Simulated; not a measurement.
# Si4Sb4, a composed functional: a self-consistent calculation at fixed positions

Program: an electronic-structure code (development build), plane waves with its own PAW datasets. The cell is a known structure type with other elements put in, then strained and with its atoms displaced. It was generated, and needn't be a real material.

## Input

Lengths are in Å, energies in eV and positions fractional. Keys for the starting density, mixing and convergence are left out.

```yaml
crystal:
  lattice:
    - [8.146762, -0.039706, 0.089177]
    - [-0.019255, 3.885602, -0.095177]
    - [0.064379, -0.141689, 5.809893]
  atoms:
    - { symbol: Si, position: [0.992693, 0.243497, 0.555647] }
    - { symbol: Si, position: [0.509882, 0.673347, 0.091013] }
    - { symbol: Si, position: [0.502534, 0.224614, 0.889582] }
    - { symbol: Si, position: [0.972457, 0.685701, 0.350662] }
    - { symbol: Sb, position: [0.184902, 0.286404, 0.150514] }
    - { symbol: Sb, position: [0.291144, 0.736194, 0.633041] }
    - { symbol: Sb, position: [0.673047, 0.225148, 0.367705] }
    - { symbol: Sb, position: [0.830865, 0.83183, 0.910763] }
kpoints:
  mp_grid: { grid: [3, 5, 3], shift: [0.0, 0.0, 0.0] }
magnetization:
  spin_polarized: false
scf:
  occupations: { method: fermi_dirac }
  lower_state_search: "off"
hamiltonian:
  pseudopotentials: { kind: paw }
  xc: { exchange: r2scan, correlation: pbe }
basis:
  ecutwfc: 500
```

## Result

- Free energy: -28544.6777 eV per cell, -3568.0847 eV per atom (its zero depends on the PAW datasets)
- Energy extrapolated to zero smearing: -28544.6149 eV per cell
- Valence electrons: 76
- k-points at the start of the run: 23
- Spin: not polarised

Electrons near each atom are the smooth valence density's integral over a sphere (radii in Å: Si 1.40, Sb 1.40). The spheres may overlap, only waves up to 11 Å⁻¹ are summed, and the values aren't ionic charges.

| Atom | Electrons |
|---|---|
| Si 1 | 3.47 |
| Si 2 | 3.55 |
| Si 3 | 3.45 |
| Si 4 | 3.57 |
| Sb 5 | 13.03 |
| Sb 6 | 12.89 |
| Sb 7 | 12.97 |
| Sb 8 | 12.94 |

Long-wave Fourier components of the smooth valence density, as its integral over the cell times exp(-iG·r), in electrons:

| h k l | d, Å | Re | Im |
|---|---|---|---|
| 1 0 0 | 8.145 | 2.19 | -0.73 |
| 0 0 1 | 5.804 | 1.35 | -4.52 |
| 1 0 1 | 4.776 | 8.04 | 2.57 |
| 1 0 -1 | 4.679 | 3.60 | 3.04 |
| 2 0 0 | 4.072 | -21.0 | -1.75 |
| 0 1 0 | 3.882 | 2.27 | -1.35 |
| 1 -1 0 | 3.517 | -0.64 | 6.00 |
| 1 1 0 | 3.492 | 2.49 | 10.7 |
| 2 0 1 | 3.368 | -17.9 | 4.38 |
| 0 1 -1 | 3.302 | 25.1 | -1.37 |
| 2 0 -1 | 3.300 | 20.2 | 4.30 |
| 0 1 1 | 3.156 | -20.4 | 5.27 |
| 1 -1 1 | 3.082 | 23.8 | 1.35 |
| 1 1 -1 | 3.039 | -18.8 | -2.67 |

This state isn't known to be the ground state.
